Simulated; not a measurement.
# La4Sn2Zn10, r2SCAN: a self-consistent calculation at fixed positions

Program: an electronic-structure code (development build), plane waves with its own PAW datasets. The cell is a known structure type with other elements put in, then strained and with its atoms displaced. It was generated, and needn't be a real material.

## Input

Lengths are in Å, energies in eV and positions fractional. Keys for the starting density, mixing and convergence are left out.

```yaml
crystal:
  lattice:
    - [4.482941, 0.003284, -0.018403]
    - [2.235405, -8.223414, -0.003985]
    - [0.037192, 0.005709, -9.056705]
  atoms:
    - { symbol: La, position: [0.75946, 0.416555, 0.756791] }
    - { symbol: La, position: [0.183365, 0.58201, 0.249824] }
    - { symbol: La, position: [0.959037, 0.015553, 0.003896] }
    - { symbol: La, position: [0.00965, 0.989623, 0.51294] }
    - { symbol: Sn, position: [0.441168, 0.103892, 0.749162] }
    - { symbol: Sn, position: [0.545677, 0.886616, 0.247769] }
    - { symbol: Zn, position: [0.175286, 0.635712, 0.891843] }
    - { symbol: Zn, position: [0.81943, 0.378842, 0.387326] }
    - { symbol: Zn, position: [0.802149, 0.376291, 0.104041] }
    - { symbol: Zn, position: [0.193006, 0.633051, 0.605151] }
    - { symbol: Zn, position: [0.324942, 0.315084, 0.986621] }
    - { symbol: Zn, position: [0.664315, 0.693152, 0.479939] }
    - { symbol: Zn, position: [0.646543, 0.690083, 0.015482] }
    - { symbol: Zn, position: [0.332073, 0.324363, 0.50778] }
    - { symbol: Zn, position: [0.593818, 0.789409, 0.753868] }
    - { symbol: Zn, position: [0.389326, 0.198437, 0.263396] }
kpoints:
  mp_grid: { grid: [4, 3, 2], shift: [0.0, 0.5, 0.0] }
magnetization:
  spin_polarized: false
scf:
  occupations: { method: fermi_dirac }
  lower_state_search: "off"
hamiltonian:
  pseudopotentials: { kind: paw }
  xc: r2scan
basis:
  ecutwfc: 500
```

## Result

- Free energy: -70400.6021 eV per cell, -4400.0376 eV per atom (its zero depends on the PAW datasets)
- Energy extrapolated to zero smearing: -70400.4908 eV per cell
- Valence electrons: 192
- k-points at the start of the run: 14
- Spin: not polarised

Electrons near each atom are the smooth valence density's integral over a sphere (radii in Å: La 1.40, Sn 1.40, Zn 1.40). The spheres may overlap, only waves up to 11 Å⁻¹ are summed, and the values aren't ionic charges.

| Atom | Electrons |
|---|---|
| La 1 | 8.27 |
| La 2 | 8.31 |
| La 3 | 8.17 |
| La 4 | 8.17 |
| Sn 5 | 12.47 |
| Sn 6 | 12.51 |
| Zn 7 | 11.40 |
| Zn 8 | 11.42 |
| Zn 9 | 11.46 |
| Zn 10 | 11.43 |
| Zn 11 | 11.43 |
| Zn 12 | 11.46 |
| Zn 13 | 11.46 |
| Zn 14 | 11.44 |
| Zn 15 | 11.34 |
| Zn 16 | 11.31 |

Long-wave Fourier components of the smooth valence density, as its integral over the cell times exp(-iG·r), in electrons:

| h k l | d, Å | Re | Im |
|---|---|---|---|
| 0 0 1 | 9.056 | 0.15 | -0.65 |
| 0 1 0 | 8.225 | -20.5 | 2.29 |
| 0 1 -1 | 6.093 | 13.3 | -2.24 |
| 0 1 1 | 6.085 | -13.5 | 0.42 |
| 0 0 2 | 4.528 | 6.75 | 2.51 |
| 1 0 0 | 4.327 | -25.4 | -0.69 |
| 1 1 0 | 4.324 | -26.8 | -1.78 |
| 0 2 0 | 4.112 | -22.7 | 0.68 |
| 0 1 -2 | 3.969 | -21.4 | 1.75 |
| 0 1 2 | 3.965 | -18.4 | -2.10 |
| 1 0 1 | 3.917 | 8.77 | 1.89 |
| 1 1 1 | 3.913 | -8.29 | 2.71 |
| 1 0 -1 | 3.892 | -9.25 | 4.29 |
| 1 1 -1 | 3.890 | 10.3 | -4.87 |

This state isn't known to be the ground state.
